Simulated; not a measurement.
# Ba2YCu3Te7, PBE: a self-consistent calculation at fixed positions

Program: an electronic-structure code (development build), plane waves with its own PAW datasets. The cell is a known structure type with other elements put in, at an estimated volume. It was generated, and needn't be a real material.

## Input

Lengths are in Å, energies in eV and positions fractional. Keys for the starting density, mixing and convergence are left out.

```yaml
crystal:
  lattice:
    - [4.739411, 0.0, 0.0]
    - [0.0, 4.823309, 0.0]
    - [0.0, 0.0, 14.458864]
  atoms:
    - { symbol: Ba, position: [0.5, 0.5, 0.1827] }
    - { symbol: Ba, position: [0.5, 0.5, 0.8173] }
    - { symbol: "Y", position: [0.5, 0.5, 0.5] }
    - { symbol: Cu, position: [0.0, 0.0, 0.0] }
    - { symbol: Cu, position: [0.0, 0.0, 0.3547] }
    - { symbol: Cu, position: [0.0, 0.0, 0.6453] }
    - { symbol: Te, position: [0.0, 0.0, 0.159] }
    - { symbol: Te, position: [0.0, 0.0, 0.841] }
    - { symbol: Te, position: [0.5, 0.0, 0.3771] }
    - { symbol: Te, position: [0.5, 0.0, 0.6229] }
    - { symbol: Te, position: [0.0, 0.5, 0.3773] }
    - { symbol: Te, position: [0.0, 0.5, 0.6227] }
    - { symbol: Te, position: [0.0, 0.5, 0.0] }
kpoints:
  mp_grid: { grid: [4, 4, 2], shift: [0.0, 0.0, 0.5] }
magnetization:
  spin_polarized: false
scf:
  occupations: { method: fermi_dirac }
  lower_state_search: "off"
hamiltonian:
  pseudopotentials: { kind: paw }
  xc: pbe
basis:
  ecutwfc: 420
```

## Result

- Free energy: -84488.0829 eV per cell, -6499.0833 eV per atom (its zero depends on the PAW datasets)
- Energy extrapolated to zero smearing: -84488.0117 eV per cell
- Valence electrons: 200
- k-points at the start of the run: 9
- Spin: not polarised

Electrons near each atom are the smooth valence density's integral over a sphere (radii in Å: Ba 1.40, Y 1.40, Cu 1.40, Te 1.40). The spheres may overlap, only waves up to 11 Å⁻¹ are summed, and the values aren't ionic charges.

| Atom | Electrons |
|---|---|
| Ba 1 | 7.39 |
| Ba 2 | 7.39 |
| Y 3 | 9.06 |
| Cu 4 | 19.19 |
| Cu 5 | 19.02 |
| Cu 6 | 19.02 |
| Te 7 | 14.34 |
| Te 8 | 14.34 |
| Te 9 | 14.42 |
| Te 10 | 14.42 |
| Te 11 | 14.40 |
| Te 12 | 14.40 |
| Te 13 | 14.31 |

Long-wave Fourier components of the smooth valence density, as its integral over the cell times exp(-iG·r), in electrons:

| h k l | d, Å | Re | Im |
|---|---|---|---|
| 0 0 1 | 14.459 | -19.2 | 0.00 |
| 0 0 2 | 7.229 | 11.7 | 0.00 |
| 0 1 0 | 4.823 | 43.1 | 0.00 |
| 0 0 3 | 4.820 | 50.0 | 0.00 |
| 1 0 0 | 4.739 | 68.4 | 0.00 |
| 0 1 1 | 4.575 | 0.11 | 0.00 |
| 0 1 -1 | 4.575 | 0.11 | 0.00 |
| 1 0 1 | 4.504 | 24.8 | 0.00 |
| 1 0 -1 | 4.504 | 24.8 | 0.00 |
| 0 1 2 | 4.012 | -13.4 | 0.00 |
| 0 1 -2 | 4.012 | -13.4 | 0.00 |
| 1 0 2 | 3.964 | 9.85 | 0.00 |
| 1 0 -2 | 3.964 | 9.85 | 0.00 |
| 0 0 4 | 3.615 | -53.3 | 0.00 |

This state isn't known to be the ground state.
